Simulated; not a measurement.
# Sn2Er2Pd4, PBE +U: a self-consistent calculation at fixed positions

Program: an electronic-structure code (development build), plane waves with its own PAW datasets. The cell is a known structure type with other elements put in, then strained and with its atoms displaced. It was generated, and needn't be a real material.

## Input

Lengths are in Å, energies in eV and positions fractional. Keys for the starting density, mixing and convergence are left out.

```yaml
crystal:
  lattice:
    - [2.229337, 3.868668, 0.004193]
    - [-2.233528, 3.871088, 0.003192]
    - [0.001988, 0.008473, 8.862593]
  atoms:
    - { symbol: Sn, position: [0.001873, 0.987044, 0.999063] }
    - { symbol: Sn, position: [0.02934, 0.947832, 0.513363] }
    - { symbol: Er, position: [0.319767, 0.354343, 0.26073] }
    - { symbol: Er, position: [0.659509, 0.694066, 0.767499] }
    - { symbol: Pd, position: [0.331216, 0.295227, 0.590617] }
    - { symbol: Pd, position: [0.698886, 0.675095, 0.093827] }
    - { symbol: Pd, position: [0.278758, 0.361747, 0.917935] }
    - { symbol: Pd, position: [0.66184, 0.676072, 0.403435] }
kpoints:
  mp_grid: { grid: [5, 5, 2], shift: [0.5, 0.0, 0.0] }
magnetization:
  spin_polarized: true
scf:
  occupations: { method: fermi_dirac }
hamiltonian:
  pseudopotentials: { kind: paw }
  xc: pbe
  hubbard:
    projectors: all-electron-ortho-atomic
    sites: [{ species: Er, l: f, u_eff: 5.04 }]
basis:
  ecutwfc: 420
```

## Result

- Free energy: -64118.6570 eV per cell, -8014.8321 eV per atom (its zero depends on the PAW datasets)
- Energy extrapolated to zero smearing: -64118.5801 eV per cell
- Valence electrons: 144
- k-points at the start of the run: 26
- Spin: collinear
- Total spin moment of the cell: about 6.1 μB

Electrons near each atom are the smooth valence density's integral over a sphere (radii in Å: Sn 1.40, Er 1.40, Pd 1.40). The spheres may overlap, only waves up to 11 Å⁻¹ are summed, and the values aren't ionic charges. The spin moments are the program's own, from other spheres that don't overlap.

| Atom | Electrons | Spin moment, μB |
|---|---|---|
| Sn 1 | 12.52 | 0.00 |
| Sn 2 | 12.47 | 0.00 |
| Er 3 | 19.88 | 3.00 |
| Er 4 | 19.89 | 2.98 |
| Pd 5 | 17.49 | 0.00 |
| Pd 6 | 17.53 | 0.00 |
| Pd 7 | 17.55 | 0.00 |
| Pd 8 | 17.48 | 0.00 |

Long-wave Fourier components of the smooth valence density, as the integral over the cell of the density times exp(-iG·r), in electrons:

| h k l | d, Å | Re | Im |
|---|---|---|---|
| 0 0 1 | 8.863 | 1.56 | -0.52 |
| 0 0 2 | 4.431 | 10.8 | 4.01 |
| 1 1 0 | 3.870 | -33.4 | 2.57 |
| 0 1 0 | 3.868 | -21.8 | 7.25 |
| 1 0 0 | 3.864 | -17.2 | -3.74 |
| 1 1 1 | 3.549 | 2.88 | -2.14 |
| 0 1 1 | 3.546 | -6.51 | 7.75 |
| 0 1 -1 | 3.544 | -1.20 | -3.26 |
| 1 1 -1 | 3.544 | -6.84 | 0.81 |
| 1 0 1 | 3.544 | 3.69 | 4.31 |
| 1 0 -1 | 3.541 | 6.91 | 2.94 |
| 0 0 3 | 2.954 | 0.95 | 3.12 |
| 1 1 2 | 2.918 | 20.6 | 0.56 |
| 0 1 2 | 2.915 | 16.1 | -7.09 |

This state isn't known to be the ground state. An open f shell has many self-consistent states, and a run often ends in a higher one.
